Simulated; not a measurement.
# Y2K2S4, a composed functional: a self-consistent calculation at fixed positions

Program: an electronic-structure code (development build), plane waves with its own PAW datasets. The cell is strained, with displaced atoms. It was generated, and needn't be a real material.

## Input

Lengths are in Å, energies in eV and positions fractional. Keys for the starting density, mixing and convergence are left out.

```yaml
crystal:
  lattice:
    - [6.09615, 3.706528, 0.111375]
    - [-1.961456, 3.584255, -0.043199]
    - [0.104891, -2.419421, 7.395168]
  atoms:
    - { symbol: "Y", position: [0.250346, 0.701678, 0.507846] }
    - { symbol: "Y", position: [0.762994, 0.253525, 0.500229] }
    - { symbol: K, position: [0.990546, 0.989822, 0.002621] }
    - { symbol: K, position: [0.484796, 0.508997, 0.005095] }
    - { symbol: S, position: [0.110199, 0.361349, 0.705865] }
    - { symbol: S, position: [0.634988, 0.808868, 0.70429] }
    - { symbol: S, position: [0.349668, 0.087893, 0.287576] }
    - { symbol: S, position: [0.89379, 0.647241, 0.306136] }
kpoints:
  mp_grid: { grid: [3, 5, 3], shift: [0.0, 0.5, 0.0] }
magnetization:
  spin_polarized: false
scf:
  occupations: { method: fermi_dirac, width: 0.0724 }
  lower_state_search: "off"
hamiltonian:
  pseudopotentials: { kind: paw }
  xc:
    exchange: { pbe: { weight: 1.0, kappa: 1.11, mu: 0.1297 } }
    correlation: pbesol
basis:
  ecutwfc: 420
```

## Result

- Free energy: -14201.4196 eV per cell, -1775.1775 eV per atom (its zero depends on the PAW datasets)
- Energy extrapolated to zero smearing: -14201.4196 eV per cell
- Valence electrons: 64
- k-points at the start of the run: 23
- Spin: not polarised

Electrons near each atom are the smooth valence density's integral over a sphere (radii in Å: Y 1.40, K 1.40, S 1.32). The spheres may overlap, only waves up to 11 Å⁻¹ are summed, and the values aren't ionic charges.

| Atom | Electrons |
|---|---|
| Y 1 | 8.78 |
| Y 2 | 8.81 |
| K 3 | 7.86 |
| K 4 | 7.85 |
| S 5 | 5.37 |
| S 6 | 5.35 |
| S 7 | 5.32 |
| S 8 | 5.37 |

Long-wave Fourier components of the smooth valence density, as the integral over the cell of the density times exp(-iG·r), in electrons:

| h k l | d, Å | Re | Im |
|---|---|---|---|
| 0 0 1 | 7.388 | -9.03 | 0.13 |
| 1 0 0 | 7.070 | 2.41 | -0.75 |
| 1 0 -1 | 5.468 | -0.21 | -0.36 |
| 1 0 1 | 4.810 | -2.43 | -0.69 |
| 0 1 -1 | 3.956 | 2.49 | 2.37 |
| 0 1 0 | 3.911 | -2.32 | 2.16 |
| 0 0 2 | 3.694 | 12.5 | -1.10 |
| 1 1 -1 | 3.568 | 2.13 | 0.39 |
| 2 0 0 | 3.535 | -0.85 | 2.64 |
| 1 0 -2 | 3.460 | 0.42 | -0.47 |
| 1 1 0 | 3.432 | 10.3 | -0.10 |
| 1 -1 0 | 3.413 | 1.00 | 2.60 |
| 2 0 -1 | 3.360 | 10.5 | 0.80 |
| 1 -1 1 | 3.347 | 10.1 | -0.12 |

This state isn't known to be the ground state.
